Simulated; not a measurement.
# PAg, PBE: a self-consistent calculation at fixed positions

Program: an electronic-structure code (development build), plane waves with its own PAW datasets. The system is an isolated atom, molecule or cluster in a periodic box.

## Input

Lengths are in Å, energies in eV and positions fractional. Keys for the starting density, mixing and convergence are left out.

```yaml
crystal:
  lattice:
    - [9.507351, 0.0, 0.0]
    - [0.0, 8.473184, 0.0]
    - [0.0, 0.0, 7.760825]
  atoms:
    - { symbol: P, position: [0.542596, 0.424173, 0.789652] }
    - { symbol: Ag, position: [0.674757, 0.117181, 0.846071] }
kpoints:
  mp_grid: { grid: [1, 1, 1], shift: [0.0, 0.0, 0.0] }
magnetization:
  spin_polarized: false
scf:
  occupations: { method: fermi_dirac }
  lower_state_search: "off"
hamiltonian:
  pseudopotentials: { kind: paw }
  xc: pbe
basis:
  ecutwfc: 420
```

## Result

- Free energy: -8340.6681 eV per cell, -4170.3341 eV per atom (its zero depends on the PAW datasets)
- Energy extrapolated to zero smearing: -8340.5290 eV per cell
- Valence electrons: 24
- k-points at the start of the run: 1
- Spin: not polarised

Electrons near each atom are the smooth valence density's integral over a sphere (radii in Å: P 1.39, Ag 1.40). The spheres may overlap, only waves up to 11 Å⁻¹ are summed, and the values aren't ionic charges.

| Atom | Electrons |
|---|---|
| P 1 | 3.76 |
| Ag 2 | 17.78 |

Long-wave Fourier components of the smooth valence density, as its integral over the cell times exp(-iG·r), in electrons:

| h k l | d, Å | Re | Im |
|---|---|---|---|
| 1 0 0 | 9.507 | -12.7 | 17.2 |
| 0 1 0 | 8.473 | 9.19 | -14.1 |
| 0 0 1 | 7.761 | 11.1 | 18.7 |
| 1 1 0 | 6.326 | 8.38 | 17.3 |
| 1 -1 0 | 6.326 | -13.2 | 3.21 |
| 1 0 1 | 6.012 | -18.7 | -1.19 |
| 1 0 -1 | 6.012 | 8.07 | 18.7 |
| 0 1 1 | 5.723 | 17.1 | 0.10 |
| 0 1 -1 | 5.723 | -4.82 | -13.8 |
| 1 1 1 | 4.903 | -10.2 | 15.6 |
| 1 1 -1 | 4.903 | 16.6 | 2.30 |
| 1 -1 1 | 4.903 | -10.3 | -7.46 |
| 1 -1 -1 | 4.903 | -5.54 | 12.6 |
| 2 0 0 | 4.754 | -6.47 | -14.6 |

This state isn't known to be the ground state.
